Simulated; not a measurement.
# Br8Zn4, PBE: a self-consistent calculation at fixed positions

Program: an electronic-structure code (development build), plane waves with its own PAW datasets. The cell is a known structure type with other elements put in, then strained and with its atoms displaced. It was generated, and needn't be a real material.

## Input

Lengths are in Å, energies in eV and positions fractional. Keys for the starting density, mixing and convergence are left out.

```yaml
crystal:
  lattice:
    - [6.781991, 0.107969, 0.172636]
    - [0.128916, 8.275414, -0.095022]
    - [0.164116, -0.075654, 6.552583]
  atoms:
    - { symbol: Br, position: [0.074145, 0.639478, 0.982661] }
    - { symbol: Br, position: [0.928024, 0.405792, 0.503044] }
    - { symbol: Br, position: [0.405742, 0.098247, 0.470138] }
    - { symbol: Br, position: [0.600332, 0.855774, 0.982523] }
    - { symbol: Zn, position: [0.034861, 0.148017, 0.416834] }
    - { symbol: Zn, position: [0.901465, 0.895797, 0.830901] }
    - { symbol: Zn, position: [0.387035, 0.637943, 0.880758] }
    - { symbol: Zn, position: [0.607934, 0.403765, 0.369006] }
    - { symbol: Br, position: [0.107801, 0.134514, 0.934312] }
    - { symbol: Br, position: [0.888269, 0.886235, 0.516865] }
    - { symbol: Br, position: [0.418524, 0.633478, 0.515353] }
    - { symbol: Br, position: [0.640759, 0.378553, 0.965193] }
kpoints:
  mp_grid: { grid: [3, 2, 3], shift: [0.0, 0.5, 0.5] }
magnetization:
  spin_polarized: false
scf:
  occupations: { method: fermi_dirac }
  lower_state_search: "off"
hamiltonian:
  pseudopotentials: { kind: paw }
  xc: pbe
basis:
  ecutwfc: 420
```

## Result

- Free energy: -35549.6213 eV per cell, -2962.4684 eV per atom (its zero depends on the PAW datasets)
- Energy extrapolated to zero smearing: -35549.6213 eV per cell
- Valence electrons: 104
- k-points at the start of the run: 9
- Spin: not polarised

Electrons near each atom are the smooth valence density's integral over a sphere (radii in Å: Br 1.40, Zn 1.40). The spheres may overlap, only waves up to 11 Å⁻¹ are summed, and the values aren't ionic charges.

| Atom | Electrons |
|---|---|
| Br 1 | 6.19 |
| Br 2 | 6.13 |
| Br 3 | 6.01 |
| Br 4 | 6.19 |
| Zn 5 | 11.07 |
| Zn 6 | 11.67 |
| Zn 7 | 11.36 |
| Zn 8 | 11.03 |
| Br 9 | 6.02 |
| Br 10 | 6.33 |
| Br 11 | 6.13 |
| Br 12 | 6.00 |

Long-wave Fourier components of the smooth valence density, as its integral over the cell times exp(-iG·r), in electrons:

| h k l | d, Å | Re | Im |
|---|---|---|---|
| 0 1 0 | 8.271 | -0.84 | 2.29 |
| 1 0 0 | 6.773 | 3.78 | 5.46 |
| 0 0 1 | 6.545 | -3.83 | 8.63 |
| 1 1 0 | 5.325 | 24.8 | -5.11 |
| 0 1 -1 | 5.194 | 17.5 | 13.9 |
| 1 -1 0 | 5.159 | 20.0 | 6.29 |
| 0 1 1 | 5.073 | -20.2 | 24.8 |
| 1 0 1 | 4.831 | -1.12 | 1.69 |
| 1 0 -1 | 4.591 | -6.15 | -7.38 |
| 1 1 1 | 4.181 | -11.2 | 12.4 |
| 1 -1 1 | 4.162 | -14.3 | 10.7 |
| 0 2 0 | 4.135 | 2.68 | -0.60 |
| 1 1 -1 | 4.082 | 9.97 | 8.90 |
| 1 -1 -1 | 3.949 | 7.13 | 1.14 |

This state isn't known to be the ground state.
